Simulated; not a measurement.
# Li2Se4, a composed functional: a self-consistent calculation at fixed positions

Program: an electronic-structure code (development build), plane waves with its own PAW datasets. The cell is a known structure type with other elements put in, at an estimated volume. It was generated, and needn't be a real material.

## Input

Lengths are in Å, energies in eV and positions fractional. Keys for the starting density, mixing and convergence are left out.

```yaml
crystal:
  lattice:
    - [1.589407, 2.75293, 0.0]
    - [-1.589407, 2.75293, 0.0]
    - [0.0, 0.0, 12.531676]
  atoms:
    - { symbol: Li, position: [0.33333, 0.33334, 0.25] }
    - { symbol: Li, position: [0.66666, 0.66667, 0.75] }
    - { symbol: Se, position: [0.33333, 0.33334, 0.621] }
    - { symbol: Se, position: [0.66666, 0.66667, 0.121] }
    - { symbol: Se, position: [0.33333, 0.33334, 0.879] }
    - { symbol: Se, position: [0.66667, 0.66667, 0.379] }
kpoints:
  mp_grid: { grid: [6, 6, 2], shift: [0.0, 0.0, 0.0] }
magnetization:
  spin_polarized: false
scf:
  occupations: { method: fermi_dirac, width: 0.011 }
  lower_state_search: "off"
hamiltonian:
  pseudopotentials: { kind: paw }
  xc:
    exchange: { pbe: { weight: 1.0, kappa: 0.582, mu: 0.1892 } }
    correlation: lda
basis:
  ecutwfc: 420
```

## Result

- Free energy: -22365.7365 eV per cell, -3727.6228 eV per atom (its zero depends on the PAW datasets)
- Energy extrapolated to zero smearing: -22365.7335 eV per cell
- Valence electrons: 70
- k-points at the start of the run: 14
- Spin: not polarised

Electrons near each atom are the smooth valence density's integral over a sphere (radii in Å: Li 1.40, Se 1.40). The spheres may overlap, only waves up to 11 Å⁻¹ are summed, and the values aren't ionic charges.

| Atom | Electrons |
|---|---|
| Li 1 | 3.36 |
| Li 2 | 3.36 |
| Se 3 | 14.81 |
| Se 4 | 14.81 |
| Se 5 | 14.81 |
| Se 6 | 14.81 |

Long-wave Fourier components of the smooth valence density, as its integral over the cell times exp(-iG·r), in electrons:

| h k l | d, Å | Re | Im |
|---|---|---|---|
| 0 0 2 | 6.266 | -2.24 | 0.00 |
| 0 0 4 | 3.133 | -40.4 | 0.00 |
| 0 1 0 | 2.753 | -22.4 | 0.00 |
| 1 0 0 | 2.753 | -22.4 | 0.00 |
| 1 1 0 | 2.753 | -22.4 | 0.00 |
| 0 1 1 | 2.689 | 21.0 | 0.00 |
| 0 1 -1 | 2.689 | -21.0 | 0.00 |
| 1 0 1 | 2.689 | 21.0 | 0.00 |
| 1 0 -1 | 2.689 | -21.0 | 0.00 |
| 1 1 1 | 2.689 | -21.0 | 0.00 |
| 1 1 -1 | 2.689 | 21.0 | 0.00 |
| 0 1 2 | 2.520 | 0.80 | 0.00 |
| 0 1 -2 | 2.520 | 0.80 | 0.00 |
| 1 0 2 | 2.520 | 0.80 | 0.00 |

This state isn't known to be the ground state.
